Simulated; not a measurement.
# Dy2, a composed functional: a self-consistent calculation at fixed positions

Program: an electronic-structure code (development build), plane waves with its own PAW datasets. The cell is disordered. It was generated, and needn't be a real material.

## Input

Lengths are in Å, energies in eV and positions fractional. Keys for the starting density, mixing and convergence are left out.

```yaml
crystal:
  lattice:
    - [4.789781, -0.604782, 0.269615]
    - [0.527236, 4.451396, -1.114449]
    - [-0.212494, -0.07389, 4.437825]
  atoms:
    - { symbol: Dy, position: [0.892983, 0.876427, 0.879188] }
    - { symbol: Dy, position: [0.390852, 0.451848, 0.302496] }
kpoints:
  mp_grid: { grid: [4, 4, 4], shift: [0.0, 0.0, 0.0] }
magnetization:
  spin_polarized: false
scf:
  occupations: { method: tetrahedron }
hamiltonian:
  pseudopotentials: { kind: paw }
  xc: { exchange: r2scan, correlation: pbe }
basis:
  ecutwfc: 500
```

## Result

- Free energy: -21222.0267 eV per cell, -10611.0133 eV per atom (its zero depends on the PAW datasets)
- Valence electrons: 40
- k-points at the start of the run: 36 (the crystal's symmetry wasn't imposed)
- Spin: not polarised

Electrons near each atom are the smooth valence density's integral over a sphere (radii in Å: Dy 1.40). The spheres may overlap, only waves up to 11 Å⁻¹ are summed, and the values aren't ionic charges.

| Atom | Electrons |
|---|---|
| Dy 1 | 17.66 |
| Dy 2 | 17.66 |

Long-wave Fourier components of the smooth valence density, as its integral over the cell times exp(-iG·r), in electrons:

| h k l | d, Å | Re | Im |
|---|---|---|---|
| 1 0 0 | 4.834 | 0.14 | -0.17 |
| 0 1 0 | 4.456 | -3.76 | 6.29 |
| 0 0 1 | 4.288 | 6.15 | -3.95 |
| 0 1 -1 | 3.597 | 22.3 | -11.1 |
| 1 -1 0 | 3.308 | 25.6 | 3.60 |
| 1 1 0 | 3.246 | 8.85 | 24.1 |
| 1 0 1 | 3.216 | -2.75 | 25.3 |
| 1 0 -1 | 3.200 | 24.1 | -8.02 |
| 1 -1 1 | 2.913 | 10.4 | -4.79 |
| 1 1 -1 | 2.859 | -2.39 | 10.8 |
| 0 1 1 | 2.750 | 0.75 | 23.9 |
| 2 0 0 | 2.417 | 4.56 | 21.2 |
| 1 -1 -1 | 2.399 | -0.03 | -0.03 |
| 1 1 1 | 2.382 | 0.19 | 0.14 |

A later search on this cell and these settings reached a state 9.8 meV per atom lower, so the state above isn't the ground state.
